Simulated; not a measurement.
# Li2B2C8N8, PBE: a self-consistent calculation at fixed positions

Program: an electronic-structure code (development build), plane waves with its own PAW datasets. The cell is a slab in vacuum. It was generated, and needn't be a real material.

## Input

Lengths are in Å, energies in eV and positions fractional. Keys for the starting density, mixing and convergence are left out.

```yaml
crystal:
  lattice:
    - [7.707419, 0.0, 0.0]
    - [0.026906, 5.486969, 0.0]
    - [0.0, 0.0, 16.305859]
  atoms:
    - { symbol: Li, position: [0.40944, 0.494767, 0.040068] }
    - { symbol: Li, position: [0.907608, 0.478829, 0.277615] }
    - { symbol: B, position: [0.916484, 0.99442, 0.037805] }
    - { symbol: B, position: [0.41672, 0.981236, 0.27494] }
    - { symbol: C, position: [0.919232, 0.824459, 0.120325] }
    - { symbol: C, position: [0.409365, 0.804729, 0.353466] }
    - { symbol: C, position: [0.743795, 0.165418, 0.043239] }
    - { symbol: C, position: [0.244406, 0.141213, 0.277023] }
    - { symbol: C, position: [0.08061, 0.164037, 0.041661] }
    - { symbol: C, position: [0.571332, 0.144014, 0.277661] }
    - { symbol: C, position: [0.410928, 0.827412, 0.196667] }
    - { symbol: C, position: [0.907462, 0.805749, 0.436576] }
    - { symbol: "N", position: [0.907454, 0.695185, 0.178233] }
    - { symbol: "N", position: [0.414743, 0.676466, 0.412705] }
    - { symbol: "N", position: [0.626209, 0.292702, 0.035402] }
    - { symbol: "N", position: [0.125873, 0.27538, 0.278477] }
    - { symbol: "N", position: [0.202488, 0.281106, 0.041297] }
    - { symbol: "N", position: [0.700813, 0.271433, 0.277725] }
    - { symbol: "N", position: [0.4176, 0.703234, 0.14032] }
    - { symbol: "N", position: [0.915806, 0.684242, 0.377655] }
kpoints:
  mp_grid: { grid: [3, 4, 1], shift: [0.0, 0.5, 0.0] }
magnetization:
  spin_polarized: false
scf:
  occupations: { method: fermi_dirac }
  lower_state_search: "off"
hamiltonian:
  pseudopotentials: { kind: paw }
  xc: pbe
basis:
  ecutwfc: 420
```

## Result

- Free energy: -5794.5372 eV per cell, -289.7269 eV per atom (its zero depends on the PAW datasets)
- Energy extrapolated to zero smearing: -5794.4128 eV per cell
- Valence electrons: 84
- k-points at the start of the run: 6
- Spin: not polarised

Electrons near each atom are the smooth valence density's integral over a sphere (radii in Å: Li 1.40, B 1.15, C 1.06, N 1.02). The spheres may overlap, only waves up to 11 Å⁻¹ are summed, and the values aren't ionic charges.

| Atom | Electrons |
|---|---|
| Li 1 | 3.14 |
| Li 2 | 3.46 |
| B 3 | 3.29 |
| B 4 | 4.18 |
| C 5 | 4.60 |
| C 6 | 4.60 |
| C 7 | 4.74 |
| C 8 | 4.70 |
| C 9 | 4.82 |
| C 10 | 4.59 |
| C 11 | 4.84 |
| C 12 | 4.33 |
| N 13 | 5.19 |
| N 14 | 5.12 |
| N 15 | 5.31 |
| N 16 | 5.25 |
| N 17 | 5.33 |
| N 18 | 5.13 |
| N 19 | 5.35 |
| N 20 | 5.24 |

Long-wave Fourier components of the smooth valence density, as its integral over the cell times exp(-iG·r), in electrons:

| h k l | d, Å | Re | Im |
|---|---|---|---|
| 0 0 1 | 16.306 | 14.0 | -54.4 |
| 0 0 2 | 8.153 | -4.06 | -2.34 |
| 1 0 0 | 7.707 | -0.26 | -0.06 |
| 1 0 1 | 6.968 | 0.00 | 2.33 |
| 1 0 -1 | 6.968 | 2.23 | -1.03 |
| 1 0 2 | 5.601 | 4.11 | 0.92 |
| 1 0 -2 | 5.601 | 2.84 | 3.52 |
| 0 1 0 | 5.487 | 2.40 | 0.17 |
| 0 0 3 | 5.435 | 16.5 | -10.3 |
| 0 1 1 | 5.200 | 5.11 | -16.8 |
| 0 1 -1 | 5.200 | -0.96 | -12.9 |
| 0 1 2 | 4.552 | -4.38 | -2.95 |
| 0 1 -2 | 4.552 | 0.64 | -0.21 |
| 1 1 0 | 4.480 | 0.02 | -1.12 |

This state isn't known to be the ground state.
